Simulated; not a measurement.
# Br6Ir2Cl, PBE: a self-consistent calculation at fixed positions

Program: an electronic-structure code (development build), plane waves with its own PAW datasets. The cell is a crystal's, with a point defect. It was generated, and needn't be a real material.

## Input

Lengths are in Å, energies in eV and positions fractional. Keys for the starting density, mixing and convergence are left out.

```yaml
crystal:
  lattice:
    - [6.482514, 0.003649, 0.004143]
    - [3.238077, -5.628846, 0.015706]
    - [2.087629, 0.016091, -6.135191]
  atoms:
    - { symbol: Br, position: [0.402248, 0.685651, 0.236851] }
    - { symbol: Br, position: [0.921359, 0.654038, 0.781239] }
    - { symbol: Br, position: [0.582012, 0.360336, 0.764041] }
    - { symbol: Br, position: [0.080455, 0.350827, 0.228662] }
    - { symbol: Ir, position: [0.164454, 0.665377, 0.002607] }
    - { symbol: Ir, position: [0.845947, 0.336644, 0.97996] }
    - { symbol: Br, position: [0.223036, 0.991639, 0.761171] }
    - { symbol: Br, position: [0.748759, 0.032406, 0.238933] }
    - { symbol: Cl, position: [0.987815, 0.991655, 0.466662] }
kpoints:
  mp_grid: { grid: [4, 3, 3], shift: [0.0, 0.0, 0.5] }
magnetization:
  spin_polarized: false
scf:
  occupations: { method: fermi_dirac }
  lower_state_search: "off"
hamiltonian:
  pseudopotentials: { kind: paw }
  xc: pbe
basis:
  ecutwfc: 420
```

## Result

- Free energy: -41648.4190 eV per cell, -4627.6021 eV per atom (its zero depends on the PAW datasets)
- Energy extrapolated to zero smearing: -41648.3476 eV per cell
- Valence electrons: 83
- k-points at the start of the run: 19
- Spin: not polarised

Electrons near each atom are the smooth valence density's integral over a sphere (radii in Å: Br 1.40, Ir 1.40, Cl 1.28). The spheres may overlap, only waves up to 11 Å⁻¹ are summed, and the values aren't ionic charges.

| Atom | Electrons |
|---|---|
| Br 1 | 6.07 |
| Br 2 | 6.19 |
| Br 3 | 6.11 |
| Br 4 | 6.11 |
| Ir 5 | 15.88 |
| Ir 6 | 15.90 |
| Br 7 | 6.12 |
| Br 8 | 6.09 |
| Cl 9 | 6.27 |

Long-wave Fourier components of the smooth valence density, as its integral over the cell times exp(-iG·r), in electrons:

| h k l | d, Å | Re | Im |
|---|---|---|---|
| 0 0 1 | 6.136 | 27.2 | 0.33 |
| 0 1 0 | 5.631 | -10.2 | 0.49 |
| 1 1 0 | 5.391 | 20.2 | -0.48 |
| 1 0 0 | 5.388 | 22.0 | -0.53 |
| 1 0 1 | 4.779 | 8.31 | -0.49 |
| 1 1 1 | 4.765 | 9.08 | -0.78 |
| 0 1 -1 | 4.159 | -18.9 | 2.62 |
| 0 1 1 | 4.139 | -17.2 | -2.34 |
| 1 1 -1 | 3.583 | 3.22 | -0.92 |
| 1 0 -1 | 3.576 | 10.0 | -1.03 |
| 1 2 0 | 3.203 | -14.7 | 1.58 |
| 1 -1 0 | 3.202 | -18.4 | 0.55 |
| 2 1 1 | 3.185 | 16.9 | -1.62 |
| 2 1 0 | 3.069 | 6.46 | -0.86 |

This state isn't known to be the ground state.
